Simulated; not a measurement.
# O3TiLa, B3LYP: a self-consistent calculation at fixed positions

Program: an electronic-structure code (development build), plane waves with its own PAW datasets. The cell is strained, with displaced atoms. It was generated, and needn't be a real material.

## Input

Lengths are in Å, energies in eV and positions fractional. Keys for the starting density, mixing and convergence are left out.

```yaml
crystal:
  lattice:
    - [3.87403, 0.040579, 0.106913]
    - [0.040579, 4.007118, 0.036034]
    - [0.106913, 0.036034, 4.085215]
  atoms:
    - { symbol: O, position: [0.518099, 0.490438, 0.006767] }
    - { symbol: O, position: [0.964529, 0.49229, 0.484427] }
    - { symbol: O, position: [0.485315, 0.998295, 0.49398] }
    - { symbol: Ti, position: [0.506463, 0.494529, 0.498682], spin: 1.0 }
    - { symbol: La, position: [0.005834, 0.990383, 0.982436] }
kpoints:
  mp_grid: { grid: [5, 5, 5], shift: [0, 0, 0] }
magnetization:
  spin_polarized: true
scf:
  occupations: { method: fermi_dirac, width: 0.1293 }
hamiltonian:
  pseudopotentials: { kind: paw }
  xc: b3lyp
basis:
  ecutwfc: 420
```

## Result

- Free energy: -10487.4580 eV per cell, -2097.4916 eV per atom (its zero depends on the PAW datasets)
- Energy extrapolated to zero smearing: -10487.4488 eV per cell
- Valence electrons: 41
- k-points at the start of the run: 63
- Spin: collinear
- Total spin moment of the cell: about 1.0 μB

Electrons near each atom are the smooth valence density's integral over a sphere (radii in Å: O 0.95, Ti 1.40, La 1.40). The spheres may overlap, only waves up to 11 Å⁻¹ are summed, and the values aren't ionic charges. The spin moments are the program's own, from other spheres that don't overlap.

| Atom | Electrons | Spin moment, μB |
|---|---|---|
| O 1 | 5.76 | 0.02 |
| O 2 | 5.83 | -0.01 |
| O 3 | 5.77 | 0.02 |
| Ti 4 | 12.09 | 0.53 |
| La 5 | 8.02 | 0.05 |

Long-wave Fourier components of the smooth valence density, as its integral over the cell times exp(-iG·r), in electrons:

| h k l | d, Å | Re | Im |
|---|---|---|---|
| 0 0 1 | 4.080 | -8.10 | -0.35 |
| 0 1 0 | 4.006 | -8.08 | -0.45 |
| 1 0 0 | 3.869 | -8.26 | 1.41 |
| 1 0 1 | 2.886 | 6.58 | -0.10 |
| 0 1 1 | 2.883 | 6.14 | 1.29 |
| 0 1 -1 | 2.835 | 6.15 | -0.56 |
| 1 1 0 | 2.811 | 6.29 | -1.85 |
| 1 -1 0 | 2.756 | 5.81 | -2.71 |
| 1 0 -1 | 2.736 | 5.77 | -0.82 |
| 1 1 1 | 2.372 | 7.55 | 1.88 |
| 1 -1 1 | 2.312 | 7.37 | 1.06 |
| 1 1 -1 | 2.262 | 7.24 | 0.71 |
| 1 -1 -1 | 2.256 | 7.26 | 0.01 |
| 0 0 2 | 2.040 | 15.8 | 0.99 |

This state isn't known to be the ground state. A hybrid can settle in a wrong state on a partly filled d or f shell, so these values are doubtful.
